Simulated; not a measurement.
# RbZn4As3, BLYP: a self-consistent calculation at fixed positions

Program: an electronic-structure code (development build), plane waves with its own PAW datasets. The cell is a known structure type with other elements put in, then strained and with its atoms displaced. It was generated, and needn't be a real material.

## Input

Lengths are in Å, energies in eV and positions fractional. Keys for the starting density, mixing and convergence are left out.

```yaml
crystal:
  lattice:
    - [4.264881, 0.032944, 0.012607]
    - [0.032944, 4.161851, -0.114223]
    - [0.031271, -0.283328, 9.892296]
  atoms:
    - { symbol: Rb, position: [0.010975, 0.978808, 0.512146] }
    - { symbol: Zn, position: [0.991162, 0.520653, 0.155545] }
    - { symbol: Zn, position: [0.483912, 0.006433, 0.159439] }
    - { symbol: Zn, position: [0.053927, 0.458891, 0.812652] }
    - { symbol: Zn, position: [0.486024, 0.961798, 0.82359] }
    - { symbol: As, position: [0.449749, 0.519953, 0.288244] }
    - { symbol: As, position: [0.465832, 0.53305, 0.698077] }
    - { symbol: As, position: [0.982999, 0.975198, 0.015823] }
kpoints:
  mp_grid: { grid: [4, 4, 2], shift: [0.5, 0.0, 0.0] }
magnetization:
  spin_polarized: false
scf:
  occupations: { method: fermi_dirac }
  lower_state_search: "off"
hamiltonian:
  pseudopotentials: { kind: paw }
  xc: blyp
basis:
  ecutwfc: 420
```

## Result

- Free energy: -31194.1570 eV per cell, -3899.2696 eV per atom (its zero depends on the PAW datasets)
- Energy extrapolated to zero smearing: -31194.1500 eV per cell
- Valence electrons: 102
- k-points at the start of the run: 16
- Spin: not polarised

Electrons near each atom are the smooth valence density's integral over a sphere (radii in Å: Rb 1.40, Zn 1.40, As 1.40). The spheres may overlap, only waves up to 11 Å⁻¹ are summed, and the values aren't ionic charges.

| Atom | Electrons |
|---|---|
| Rb 1 | 7.49 |
| Zn 2 | 11.43 |
| Zn 3 | 11.41 |
| Zn 4 | 11.44 |
| Zn 5 | 11.46 |
| As 6 | 14.27 |
| As 7 | 14.54 |
| As 8 | 14.26 |

Long-wave Fourier components of the smooth valence density, as its integral over the cell times exp(-iG·r), in electrons:

| h k l | d, Å | Re | Im |
|---|---|---|---|
| 0 0 1 | 9.881 | 20.3 | 0.49 |
| 0 0 2 | 4.940 | -24.2 | -8.71 |
| 1 0 0 | 4.264 | -6.15 | -10.1 |
| 0 1 0 | 4.157 | -6.18 | 7.35 |
| 1 0 1 | 3.925 | 14.2 | 0.66 |
| 0 1 -1 | 3.910 | 12.9 | 1.21 |
| 1 0 -1 | 3.906 | 9.66 | 2.36 |
| 0 1 1 | 3.757 | 13.1 | -0.16 |
| 0 0 3 | 3.293 | -12.5 | -8.05 |
| 0 1 -2 | 3.272 | 31.3 | -0.26 |
| 1 0 2 | 3.239 | 34.5 | 5.80 |
| 1 0 -2 | 3.217 | 29.1 | 10.7 |
| 0 1 2 | 3.096 | 33.5 | -1.03 |
| 1 1 0 | 3.001 | 0.90 | 3.00 |

This state isn't known to be the ground state.
